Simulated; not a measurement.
# Bi2O9PbNb2, PBE: a self-consistent calculation at fixed positions

Program: an electronic-structure code (development build), plane waves with its own PAW datasets. The cell matches entry 1534180 of the Crystallography Open Database, at 1.010 times its volume per atom.

## Input

Lengths are in Å, energies in eV and positions fractional. Keys for the starting density, mixing and convergence are left out.

```yaml
crystal:
  lattice:
    - [-2.755496, 2.761015, 0.0]
    - [2.755496, 0.0, 12.809142]
    - [2.755496, 2.761015, 0.0]
  atoms:
    - { symbol: Bi, position: [0.202, 0.404, 0.798] }
    - { symbol: Bi, position: [0.798, 0.596, 0.202] }
    - { symbol: O, position: [0.25, 0.5, 0.25] }
    - { symbol: O, position: [0.5, 0.0, 0.5] }
    - { symbol: Pb, position: [0.0, 0.0, 0.0] }
    - { symbol: O, position: [0.088, 0.176, 0.412] }
    - { symbol: O, position: [0.412, 0.824, 0.088] }
    - { symbol: Nb, position: [0.412, 0.824, 0.588] }
    - { symbol: Nb, position: [0.588, 0.176, 0.412] }
    - { symbol: O, position: [0.324, 0.648, 0.676] }
    - { symbol: O, position: [0.676, 0.352, 0.324] }
    - { symbol: O, position: [0.912, 0.824, 0.588] }
    - { symbol: O, position: [0.588, 0.176, 0.912] }
    - { symbol: O, position: [0.75, 0.5, 0.75] }
kpoints:
  mp_grid: { grid: [5, 2, 5], shift: [0.0, 0.5, 0.0] }
magnetization:
  spin_polarized: false
scf:
  occupations: { method: fermi_dirac }
  lower_state_search: "off"
hamiltonian:
  pseudopotentials: { kind: paw }
  xc: pbe
basis:
  ecutwfc: 420
```

## Result

- Free energy: -50913.0639 eV per cell, -3636.6474 eV per atom (its zero depends on the PAW datasets)
- Energy extrapolated to zero smearing: -50913.0435 eV per cell
- Valence electrons: 124
- k-points at the start of the run: 15
- Spin: not polarised

Electrons near each atom are the smooth valence density's integral over a sphere (radii in Å: Bi 1.40, O 0.95, Pb 1.40, Nb 1.40). The spheres may overlap, only waves up to 11 Å⁻¹ are summed, and the values aren't ionic charges.

| Atom | Electrons |
|---|---|
| Bi 1 | 12.60 |
| Bi 2 | 12.60 |
| O 3 | 5.66 |
| O 4 | 5.60 |
| Pb 5 | 11.74 |
| O 6 | 5.76 |
| O 7 | 5.76 |
| Nb 8 | 11.85 |
| Nb 9 | 11.85 |
| O 10 | 5.48 |
| O 11 | 5.48 |
| O 12 | 5.76 |
| O 13 | 5.76 |
| O 14 | 5.66 |

Long-wave Fourier components of the smooth valence density, as its integral over the cell times exp(-iG·r), in electrons:

| h k l | d, Å | Re | Im |
|---|---|---|---|
| 0 1 0 | 12.809 | -1.61 | 0.00 |
| 0 2 0 | 6.405 | 7.90 | 0.00 |
| 0 3 0 | 4.270 | -18.7 | 0.00 |
| 0 0 1 | 3.856 | -8.82 | 0.00 |
| 0 1 1 | 3.856 | -8.82 | 0.00 |
| 1 0 0 | 3.856 | -8.82 | 0.00 |
| 1 -1 0 | 3.856 | -8.82 | 0.00 |
| 0 1 -1 | 3.548 | 0.38 | 0.00 |
| 0 2 1 | 3.548 | 0.38 | 0.00 |
| 1 1 0 | 3.548 | 0.38 | 0.00 |
| 1 -2 0 | 3.548 | 0.38 | 0.00 |
| 0 4 0 | 3.202 | -7.86 | 0.00 |
| 0 2 -1 | 3.104 | 25.3 | 0.00 |
| 0 3 1 | 3.104 | 25.3 | 0.00 |

This state isn't known to be the ground state.
